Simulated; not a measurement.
# Tm2S4Rb2, r2SCAN: a self-consistent calculation at fixed positions

Program: an electronic-structure code (development build), plane waves with its own PAW datasets. The cell is a slab in vacuum. It was generated, and needn't be a real material.

## Input

Lengths are in Å, energies in eV and positions fractional. Keys for the starting density, mixing and convergence are left out.

```yaml
crystal:
  lattice:
    - [3.918387, 0.0, 0.0]
    - [-0.026379, -8.642732, 0.0]
    - [0.0, 0.0, 16.091994]
  atoms:
    - { symbol: Tm, position: [0.774818, 0.619526, 0.100135] }
    - { symbol: Tm, position: [0.201483, 0.796665, 0.263193] }
    - { symbol: S, position: [0.310535, 0.856804, 0.102893] }
    - { symbol: S, position: [0.784437, 0.039902, 0.286042] }
    - { symbol: S, position: [0.270803, 0.405947, 0.074289] }
    - { symbol: S, position: [0.663592, 0.602341, 0.282538] }
    - { symbol: Rb, position: [0.699419, 0.089362, 0.092994] }
    - { symbol: Rb, position: [0.275029, 0.296122, 0.269447] }
kpoints:
  mp_grid: { grid: [5, 2, 1], shift: [0.0, 0.0, 0.0] }
magnetization:
  spin_polarized: false
scf:
  occupations: { method: fermi_dirac, width: 0.0182 }
  lower_state_search: standard
hamiltonian:
  pseudopotentials: { kind: paw }
  xc: r2scan
basis:
  ecutwfc: 500
```

## Result

- Free energy: -36034.0461 eV per cell, -4504.2558 eV per atom (its zero depends on the PAW datasets)
- Energy extrapolated to zero smearing: -36034.0290 eV per cell
- Valence electrons: 88
- k-points at the start of the run: 6
- Spin: not polarised

Electrons near each atom are the smooth valence density's integral over a sphere (radii in Å: Tm 1.40, S 1.32, Rb 1.40). The spheres may overlap, only waves up to 11 Å⁻¹ are summed, and the values aren't ionic charges.

| Atom | Electrons |
|---|---|
| Tm 1 | 20.74 |
| Tm 2 | 20.85 |
| S 3 | 5.45 |
| S 4 | 5.28 |
| S 5 | 5.28 |
| S 6 | 5.41 |
| Rb 7 | 7.59 |
| Rb 8 | 7.53 |

Long-wave Fourier components of the smooth valence density, as the integral over the cell of the density times exp(-iG·r), in electrons:

| h k l | d, Å | Re | Im |
|---|---|---|---|
| 0 0 1 | 16.092 | 30.0 | -66.8 |
| 0 1 0 | 8.643 | -5.28 | 26.6 |
| 0 0 2 | 8.046 | -24.3 | -27.3 |
| 0 1 1 | 7.614 | 13.1 | 8.41 |
| 0 1 -1 | 7.614 | -31.3 | 7.10 |
| 0 1 2 | 5.889 | 0.65 | -2.11 |
| 0 1 -2 | 5.889 | -17.4 | -22.0 |
| 0 0 3 | 5.364 | 4.65 | -1.51 |
| 0 1 3 | 4.558 | -0.38 | 11.1 |
| 0 1 -3 | 4.558 | 6.62 | -15.1 |
| 0 2 0 | 4.321 | -10.9 | -8.30 |
| 0 2 1 | 4.173 | 2.40 | 0.72 |
| 0 2 -1 | 4.173 | 6.59 | -25.3 |
| 0 0 4 | 4.023 | 4.12 | -35.0 |

This state isn't known to be the ground state. Spin polarisation was switched off, and a magnetic state may lie much lower.
